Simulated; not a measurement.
# Bi2Ru2O6, LDA: a self-consistent calculation at fixed positions

Program: an electronic-structure code (development build), plane waves with its own PAW datasets. The cell is a known structure type with other elements put in, at an estimated volume. It was generated, and needn't be a real material.

## Input

Lengths are in Å, energies in eV and positions fractional. Keys for the starting density, mixing and convergence are left out.

```yaml
crystal:
  lattice:
    - [2.82775015, 4.89780002, 0.0]
    - [-2.82775015, 4.89780002, 0.0]
    - [0.0, -3.26520001, 4.69307779]
  atoms:
    - { symbol: Bi, position: [0.0, 0.0, 0.0] }
    - { symbol: Bi, position: [0.5, 0.5, 0.5] }
    - { symbol: Ru, position: [0.22125, 0.22125, 0.66375] }
    - { symbol: Ru, position: [0.72125, 0.72125, 0.16375] }
    - { symbol: O, position: [0.40118, 0.52208, 0.85924] }
    - { symbol: O, position: [0.93598, 0.40118, 0.85924] }
    - { symbol: O, position: [0.52208, 0.93598, 0.85924] }
    - { symbol: O, position: [0.43598, 0.02208, 0.35924] }
    - { symbol: O, position: [0.02208, 0.90118, 0.35924] }
    - { symbol: O, position: [0.90118, 0.43598, 0.35924] }
kpoints:
  mp_grid: { grid: [4, 4, 4], shift: [0.0, 0.0, 0.5] }
magnetization:
  spin_polarized: false
scf:
  occupations: { method: fermi_dirac }
  lower_state_search: "off"
hamiltonian:
  pseudopotentials: { kind: paw }
  xc: lda
basis:
  ecutwfc: 420
```

## Result

- Free energy: -39013.8150 eV per cell, -3901.3815 eV per atom (its zero depends on the PAW datasets)
- Energy extrapolated to zero smearing: -39013.6883 eV per cell
- Valence electrons: 98
- k-points at the start of the run: 10
- Spin: not polarised

Electrons near each atom are the smooth valence density's integral over a sphere (radii in Å: Bi 1.40, Ru 1.40, O 0.95). The spheres may overlap, only waves up to 11 Å⁻¹ are summed, and the values aren't ionic charges.

| Atom | Electrons |
|---|---|
| Bi 1 | 12.63 |
| Bi 2 | 12.63 |
| Ru 3 | 15.56 |
| Ru 4 | 15.56 |
| O 5 | 5.63 |
| O 6 | 5.63 |
| O 7 | 5.63 |
| O 8 | 5.63 |
| O 9 | 5.63 |
| O 10 | 5.63 |

Long-wave Fourier components of the smooth valence density, as its integral over the cell times exp(-iG·r), in electrons:

| h k l | d, Å | Re | Im |
|---|---|---|---|
| 1 0 -1 | 4.021 | -8.10 | 14.9 |
| 0 1 -1 | 4.021 | -8.10 | 14.9 |
| 1 1 0 | 4.021 | -8.10 | -14.9 |
| 1 1 -2 | 2.858 | 24.1 | -5.99 |
| 0 1 1 | 2.858 | 24.1 | 5.99 |
| 1 0 1 | 2.858 | 24.1 | 5.99 |
| 1 -1 0 | 2.828 | 23.4 | 0.00 |
| 2 1 -1 | 2.828 | 23.4 | 0.00 |
| 1 2 -1 | 2.828 | 23.4 | 0.00 |
| 1 -1 1 | 2.422 | -8.26 | 6.70 |
| 1 -1 -1 | 2.422 | 8.26 | 6.70 |
| 2 1 0 | 2.422 | 8.26 | -6.70 |
| 2 1 -2 | 2.422 | -8.26 | -6.70 |
| 1 2 -2 | 2.422 | 8.26 | 6.70 |

This state isn't known to be the ground state.
